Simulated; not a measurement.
# B4I2Bi2Ba2, ωPBEh: a self-consistent calculation at fixed positions

Program: an electronic-structure code (development build), plane waves with its own PAW datasets. The cell is a known structure type with other elements put in, then strained and with its atoms displaced. It was generated, and needn't be a real material.

## Input

Lengths are in Å, energies in eV and positions fractional. Keys for the starting density, mixing and convergence are left out.

```yaml
crystal:
  lattice:
    - [5.99173, 0.059544, -0.045555]
    - [2.926852, -6.861222, 0.097549]
    - [0.043838, 0.099904, -5.876315]
  atoms:
    - { symbol: B, position: [0.247314, 0.006497, 0.005906] }
    - { symbol: B, position: [0.764043, 0.997035, 0.50194] }
    - { symbol: B, position: [0.745237, 0.987219, 0.003384] }
    - { symbol: B, position: [0.258926, 0.008985, 0.495599] }
    - { symbol: I, position: [0.759005, 0.508969, 0.754925] }
    - { symbol: I, position: [0.249449, 0.482999, 0.237777] }
    - { symbol: Bi, position: [0.07668, 0.847153, 0.742891] }
    - { symbol: Bi, position: [0.941107, 0.128872, 0.247736] }
    - { symbol: Ba, position: [0.405237, 0.201655, 0.745706] }
    - { symbol: Ba, position: [0.615005, 0.792169, 0.2296] }
kpoints:
  mp_grid: { grid: [2, 2, 2], shift: [0, 0, 0] }
magnetization:
  spin_polarized: false
scf:
  occupations: { method: cold, width: 0.0124 }
hamiltonian:
  pseudopotentials: { kind: paw }
  xc: wpbeh
basis:
  ecutwfc: 420
```

## Result

The hybrid ran on the mesh above. Its free energy and density were then corrected to a 3×3×3 mesh, by adding the change that a PBE run showed between the two meshes.

- Free energy: -52316.8390 eV per cell, -5231.6839 eV per atom (its zero depends on the PAW datasets)
- Valence electrons: 96
- k-points at the start of the run: 8
- Spin: not polarised

Electrons near each atom are the smooth valence density's integral over a sphere (radii in Å: B 1.15, I 1.40, Bi 1.40, Ba 1.40). The spheres may overlap, only waves up to 11 Å⁻¹ are summed, and the values aren't ionic charges.

| Atom | Electrons |
|---|---|
| B 1 | 2.64 |
| B 2 | 2.64 |
| B 3 | 2.64 |
| B 4 | 2.58 |
| I 5 | 15.14 |
| I 6 | 15.14 |
| Bi 7 | 13.02 |
| Bi 8 | 13.16 |
| Ba 9 | 7.59 |
| Ba 10 | 7.60 |

Long-wave Fourier components of the smooth valence density, as its integral over the cell times exp(-iG·r), in electrons:

| h k l | d, Å | Re | Im |
|---|---|---|---|
| 0 1 0 | 6.887 | 0.77 | 0.56 |
| 0 0 1 | 5.873 | 1.94 | -0.10 |
| 1 0 0 | 5.533 | 11.7 | -0.56 |
| 1 1 0 | 5.454 | 6.55 | 0.94 |
| 0 1 -1 | 4.546 | 6.28 | 1.74 |
| 0 1 1 | 4.395 | -9.16 | -0.84 |
| 1 0 1 | 4.083 | -11.1 | -0.03 |
| 1 1 -1 | 3.997 | -10.7 | -0.21 |
| 1 1 1 | 3.996 | 8.58 | -0.14 |
| 1 0 -1 | 3.974 | 9.60 | 0.44 |
| 1 -1 0 | 3.679 | 9.68 | -1.01 |
| 1 2 0 | 3.610 | 10.9 | 0.47 |
| 0 2 0 | 3.443 | 18.1 | 0.31 |
| 1 -1 1 | 3.170 | 44.3 | -2.31 |

This state isn't known to be the ground state.
